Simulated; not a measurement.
# Re2IO4Lu, a composed functional: a self-consistent calculation at fixed positions

Program: an electronic-structure code (development build), plane waves with its own PAW datasets. The cell is a known structure type with other elements put in, then strained and with its atoms displaced. It was generated, and needn't be a real material.

## Input

Lengths are in Å, energies in eV and positions fractional. Keys for the starting density, mixing and convergence are left out.

```yaml
crystal:
  lattice:
    - [3.563485, -0.049027, -0.004825]
    - [-0.049027, 3.734104, -0.010872]
    - [-0.011896, -0.026802, 8.799895]
  atoms:
    - { symbol: Re, position: [0.514029, 0.501433, 0.736145] }
    - { symbol: Re, position: [0.504649, 0.504096, 0.253416] }
    - { symbol: I, position: [0.997422, 0.99595, 0.500394] }
    - { symbol: O, position: [0.493864, 0.015479, 0.861116] }
    - { symbol: O, position: [0.008758, 0.506142, 0.85904] }
    - { symbol: O, position: [0.509761, 0.989448, 0.133551] }
    - { symbol: O, position: [0.006236, 0.485959, 0.136178] }
    - { symbol: Lu, position: [0.99766, 0.001137, 0.996071] }
kpoints:
  mp_grid: { grid: [5, 5, 2], shift: [0.5, 0.0, 0.0] }
magnetization:
  spin_polarized: false
scf:
  occupations: { method: gaussian, width: 0.1609 }
  lower_state_search: "off"
hamiltonian:
  pseudopotentials: { kind: paw }
  xc: { exchange: r2scan, correlation: pbesol }
basis:
  ecutwfc: 500
```

## Result

- Free energy: -46358.3765 eV per cell, -5794.7971 eV per atom (its zero depends on the PAW datasets)
- Energy extrapolated to zero smearing: -46358.3511 eV per cell
- Valence electrons: 96
- k-points at the start of the run: 26
- Spin: not polarised

Electrons near each atom are the smooth valence density's integral over a sphere (radii in Å: Re 1.40, I 1.40, O 0.95, Lu 1.40). The spheres may overlap, only waves up to 11 Å⁻¹ are summed, and the values aren't ionic charges.

| Atom | Electrons |
|---|---|
| Re 1 | 13.41 |
| Re 2 | 13.47 |
| I 3 | 15.04 |
| O 4 | 5.81 |
| O 5 | 5.81 |
| O 6 | 5.82 |
| O 7 | 5.82 |
| Lu 8 | 23.45 |

Long-wave Fourier components of the smooth valence density, as its integral over the cell times exp(-iG·r), in electrons:

| h k l | d, Å | Re | Im |
|---|---|---|---|
| 0 0 1 | 8.800 | 21.5 | 0.82 |
| 0 0 2 | 4.400 | 8.48 | -0.57 |
| 0 1 0 | 3.733 | 11.4 | 0.11 |
| 1 0 0 | 3.562 | 11.3 | 1.23 |
| 0 1 -1 | 3.444 | 8.24 | -1.19 |
| 0 1 1 | 3.429 | 8.82 | -0.16 |
| 1 0 -1 | 3.305 | 8.33 | -0.72 |
| 1 0 1 | 3.299 | 8.11 | 0.33 |
| 0 0 3 | 2.933 | -5.66 | 0.84 |
| 0 1 -2 | 2.855 | 41.7 | -1.84 |
| 0 1 2 | 2.838 | 41.9 | 1.67 |
| 1 0 -2 | 2.773 | 39.7 | -2.12 |
| 1 0 2 | 2.765 | 40.8 | 1.31 |
| 1 -1 0 | 2.613 | 22.6 | 0.23 |

This state isn't known to be the ground state.
